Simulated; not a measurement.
# I2Tm2O2, PBE: a self-consistent calculation at fixed positions

Program: an electronic-structure code (development build), plane waves with its own PAW datasets. The cell is disordered. It was generated, and needn't be a real material.

## Input

Lengths are in Å, energies in eV and positions fractional. Keys for the starting density, mixing and convergence are left out.

```yaml
crystal:
  lattice:
    - [4.006061, 0.747217, -1.506803]
    - [0.016601, 6.064688, 0.988571]
    - [1.499715, -0.493639, 5.193753]
  atoms:
    - { symbol: I, position: [0.902637, 0.563657, 0.644184] }
    - { symbol: I, position: [0.366722, 0.844084, 0.543248] }
    - { symbol: Tm, position: [0.272551, 0.187953, 0.927217] }
    - { symbol: Tm, position: [0.84828, 0.797008, 0.13134] }
    - { symbol: O, position: [0.744267, 0.395957, 0.059542] }
    - { symbol: O, position: [0.351873, 0.298697, 0.399068] }
kpoints:
  mp_grid: { grid: [4, 3, 4], shift: [0.5, 0.0, 0.0] }
magnetization:
  spin_polarized: false
scf:
  occupations: { method: fermi_dirac }
  lower_state_search: "off"
hamiltonian:
  pseudopotentials: { kind: paw }
  xc: pbe
basis:
  ecutwfc: 420
```

## Result

- Free energy: -41980.2717 eV per cell, -6996.7119 eV per atom (its zero depends on the PAW datasets)
- Energy extrapolated to zero smearing: -41979.8750 eV per cell
- Valence electrons: 92
- k-points at the start of the run: 24
- Spin: not polarised

Electrons near each atom are the smooth valence density's integral over a sphere (radii in Å: I 1.40, Tm 1.40, O 0.95). The spheres may overlap, only waves up to 11 Å⁻¹ are summed, and the values aren't ionic charges.

| Atom | Electrons |
|---|---|
| I 1 | 15.20 |
| I 2 | 15.21 |
| Tm 3 | 20.80 |
| Tm 4 | 20.87 |
| O 5 | 5.43 |
| O 6 | 5.34 |

Long-wave Fourier components of the smooth valence density, as its integral over the cell times exp(-iG·r), in electrons:

| h k l | d, Å | Re | Im |
|---|---|---|---|
| 0 1 0 | 6.085 | 2.03 | 9.50 |
| 0 0 1 | 5.389 | 9.55 | 3.64 |
| 1 0 0 | 4.293 | 6.68 | -4.33 |
| 0 1 1 | 4.197 | 17.1 | -21.0 |
| 0 1 -1 | 3.889 | -1.93 | -9.38 |
| 1 1 0 | 3.731 | -36.2 | -4.20 |
| 1 0 -1 | 3.537 | -6.06 | 7.36 |
| 1 -1 0 | 3.321 | 15.3 | -27.0 |
| 1 0 1 | 3.204 | 21.7 | 4.37 |
| 1 1 -1 | 3.128 | -28.5 | 16.4 |
| 0 2 0 | 3.042 | -23.9 | 6.92 |
| 1 1 1 | 3.010 | 4.20 | 3.22 |
| 1 -1 -1 | 2.992 | 25.4 | 4.53 |
| 0 2 1 | 2.741 | 1.91 | 4.15 |

This state isn't known to be the ground state.
